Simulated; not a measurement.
# Ge2Si6Li4, PBE: a self-consistent calculation at fixed positions

Program: an electronic-structure code (development build), plane waves with its own PAW datasets. The cell is a known structure type with other elements put in, at an estimated volume. It was generated, and needn't be a real material.

## Input

Lengths are in Å, energies in eV and positions fractional. Keys for the starting density, mixing and convergence are left out.

```yaml
crystal:
  lattice:
    - [0.0, 6.157615, 0.0]
    - [5.411646, -3.078807, 0.0]
    - [0.0, 0.0, -5.440855]
  atoms:
    - { symbol: Ge, position: [0.1782, 0.0, 0.5] }
    - { symbol: Ge, position: [0.8218, 0.0, 0.0] }
    - { symbol: Si, position: [0.1315, 0.0, 0.1297] }
    - { symbol: Si, position: [0.8685, 0.0, 0.6297] }
    - { symbol: Li, position: [0.5198, 0.3516, 0.9847] }
    - { symbol: Li, position: [0.4802, 0.6484, 0.4847] }
    - { symbol: Li, position: [0.1682, 0.6484, 0.9847] }
    - { symbol: Li, position: [0.8318, 0.3516, 0.4847] }
    - { symbol: Si, position: [0.4695, 0.3044, 0.5914] }
    - { symbol: Si, position: [0.5305, 0.6956, 0.0914] }
    - { symbol: Si, position: [0.1651, 0.6956, 0.5914] }
    - { symbol: Si, position: [0.8349, 0.3044, 0.0914] }
kpoints:
  mp_grid: { grid: [4, 4, 4], shift: [0.0, 0.0, 0.5] }
magnetization:
  spin_polarized: false
scf:
  occupations: { method: fermi_dirac }
  lower_state_search: "off"
hamiltonian:
  pseudopotentials: { kind: paw }
  xc: pbe
basis:
  ecutwfc: 420
```

## Result

- Free energy: -13202.2418 eV per cell, -1100.1868 eV per atom (its zero depends on the PAW datasets)
- Energy extrapolated to zero smearing: -13202.1576 eV per cell
- Valence electrons: 64
- k-points at the start of the run: 14
- Spin: not polarised

Electrons near each atom are the smooth valence density's integral over a sphere (radii in Å: Ge 1.40, Si 1.40, Li 1.40). The spheres may overlap, only waves up to 11 Å⁻¹ are summed, and the values aren't ionic charges.

| Atom | Electrons |
|---|---|
| Ge 1 | 14.64 |
| Ge 2 | 14.64 |
| Si 3 | 3.94 |
| Si 4 | 3.94 |
| Li 5 | 3.50 |
| Li 6 | 3.50 |
| Li 7 | 3.50 |
| Li 8 | 3.50 |
| Si 9 | 3.79 |
| Si 10 | 3.79 |
| Si 11 | 3.79 |
| Si 12 | 3.79 |

Long-wave Fourier components of the smooth valence density, as its integral over the cell times exp(-iG·r), in electrons:

| h k l | d, Å | Re | Im |
|---|---|---|---|
| 0 1 0 | 5.412 | 20.4 | 0.00 |
| 1 0 0 | 5.352 | 9.22 | 0.00 |
| 1 -1 0 | 5.352 | 9.22 | 0.00 |
| 1 0 1 | 3.816 | 0.47 | 17.9 |
| 1 0 -1 | 3.816 | -0.47 | 17.9 |
| 1 -1 1 | 3.816 | 0.47 | 17.9 |
| 1 -1 -1 | 3.816 | -0.47 | 17.9 |
| 1 1 0 | 3.113 | 16.4 | 0.00 |
| 1 -2 0 | 3.113 | 16.4 | 0.00 |
| 2 -1 0 | 3.079 | -18.4 | 0.00 |
| 0 0 2 | 2.720 | 26.5 | -3.01 |
| 0 2 0 | 2.706 | 15.7 | 0.00 |
| 1 1 1 | 2.702 | -2.81 | 19.2 |
| 1 1 -1 | 2.702 | 2.81 | 19.2 |

This state isn't known to be the ground state.
